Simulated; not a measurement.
# YbNa11F12, PBE +U: a self-consistent calculation at fixed positions

Program: an electronic-structure code (development build), plane waves with its own PAW datasets. The cell is a crystal's, with a point defect. It was generated, and needn't be a real material.

## Input

Lengths are in Å, energies in eV and positions fractional. Keys for the starting density, mixing and convergence are left out.

```yaml
crystal:
  lattice:
    - [0.0, 4.64625554, 4.64625554]
    - [4.64625554, 0.0, 4.64625554]
    - [6.96938331, 6.96938331, 0.0]
  atoms:
    - { symbol: Yb, position: [0.0, 0.0, 0.0], spin: 1.0 }
    - { symbol: Na, position: [0.0, 0.0, 0.333333333] }
    - { symbol: Na, position: [0.0, 0.0, 0.666666667] }
    - { symbol: Na, position: [0.0, 0.5, 0.0] }
    - { symbol: Na, position: [0.0, 0.5, 0.333333333] }
    - { symbol: Na, position: [0.0, 0.5, 0.666666667] }
    - { symbol: Na, position: [0.5, 0.0, 0.0] }
    - { symbol: Na, position: [0.5, 0.0, 0.333333333] }
    - { symbol: Na, position: [0.5, 0.0, 0.666666667] }
    - { symbol: Na, position: [0.5, 0.5, 0.0] }
    - { symbol: Na, position: [0.5, 0.5, 0.333333333] }
    - { symbol: Na, position: [0.5, 0.5, 0.666666667] }
    - { symbol: F, position: [0.25, 0.25, 0.166666667] }
    - { symbol: F, position: [0.25, 0.25, 0.5] }
    - { symbol: F, position: [0.253950951, 0.253950951, 0.830699366] }
    - { symbol: F, position: [0.253950951, 0.746049049, 0.169300634] }
    - { symbol: F, position: [0.25, 0.75, 0.5] }
    - { symbol: F, position: [0.253950951, 0.746049049, 0.830699366] }
    - { symbol: F, position: [0.746049049, 0.253950951, 0.169300634] }
    - { symbol: F, position: [0.75, 0.25, 0.5] }
    - { symbol: F, position: [0.746049049, 0.253950951, 0.830699366] }
    - { symbol: F, position: [0.746049049, 0.746049049, 0.169300634] }
    - { symbol: F, position: [0.75, 0.75, 0.5] }
    - { symbol: F, position: [0.75, 0.75, 0.833333333] }
kpoints:
  mp_grid: { grid: [4, 4, 3], shift: [0.0, 0.0, 0.0] }
magnetization:
  spin_polarized: true
scf:
  occupations: { method: gaussian, width: 0.0243 }
hamiltonian:
  pseudopotentials: { kind: paw }
  xc: pbe
  hubbard:
    projectors: all-electron-ortho-atomic
    sites: [{ species: Yb, l: f, u_eff: 3.25 }]
basis:
  ecutwfc: 420
total_charge: 2
```

## Result

- Free energy: -39888.9649 eV per cell, -1662.0402 eV per atom (its zero depends on the PAW datasets)
- Energy extrapolated to zero smearing: -39888.9615 eV per cell
- Valence electrons: 205
- k-points at the start of the run: 17
- Spin: collinear

Electrons near each atom are the smooth valence density's integral over a sphere (radii in Å: Yb 1.40, Na 1.40, F 0.96). The spheres may overlap, only waves up to 11 Å⁻¹ are summed, and the values aren't ionic charges. The spin moments are the program's own, from other spheres that don't overlap.

| Atom | Electrons | Spin moment, μB |
|---|---|---|
| Yb 1 | 21.74 | 0.79 |
| Na 2 | 8.42 | 0.00 |
| Na 3 | 8.42 | 0.00 |
| Na 4 | 8.43 | 0.00 |
| Na 5 | 8.42 | 0.00 |
| Na 6 | 8.42 | 0.00 |
| Na 7 | 8.43 | 0.00 |
| Na 8 | 8.42 | 0.00 |
| Na 9 | 8.42 | 0.00 |
| Na 10 | 8.44 | 0.00 |
| Na 11 | 8.43 | 0.00 |
| Na 12 | 8.43 | 0.00 |
| F 13 | 6.70 | 0.00 |
| F 14 | 6.69 | 0.04 |
| F 15 | 6.70 | 0.00 |
| F 16 | 6.70 | 0.00 |
| F 17 | 6.69 | 0.06 |
| F 18 | 6.70 | 0.00 |
| F 19 | 6.70 | 0.00 |
| F 20 | 6.69 | 0.06 |
| F 21 | 6.70 | 0.00 |
| F 22 | 6.70 | 0.00 |
| F 23 | 6.69 | 0.04 |
| F 24 | 6.70 | 0.00 |

Eigenvalues of the Hubbard occupation matrices (spin up; spin down):

- Yb 1 4f: 1.00 1.00 1.00 1.00 1.00 1.00 1.00; 0.22 1.00 1.00 1.00 1.00 1.00 1.00

Long-wave Fourier components of the smooth valence density, as its integral over the cell times exp(-iG·r), in electrons:

| h k l | d, Å | Re | Im |
|---|---|---|---|
| 0 0 1 | 8.048 | 12.8 | 0.00 |
| 1 1 1 | 5.691 | 11.9 | 0.00 |
| 0 1 0 | 5.365 | 11.5 | 0.00 |
| 0 1 1 | 5.365 | 12.0 | 0.00 |
| 1 0 0 | 5.365 | 11.5 | 0.00 |
| 1 0 1 | 5.365 | 12.0 | 0.00 |
| 1 1 0 | 4.646 | 11.8 | 0.00 |
| 1 1 2 | 4.646 | 11.1 | 0.00 |
| 0 0 2 | 4.024 | 10.5 | 0.00 |
| 0 1 -1 | 3.904 | 10.7 | 0.00 |
| 1 0 -1 | 3.904 | 10.7 | 0.00 |
| 0 1 2 | 3.904 | 11.3 | 0.00 |
| 1 0 2 | 3.904 | 11.3 | 0.00 |
| 1 -1 0 | 3.285 | 10.3 | 0.00 |

This state isn't known to be the ground state.
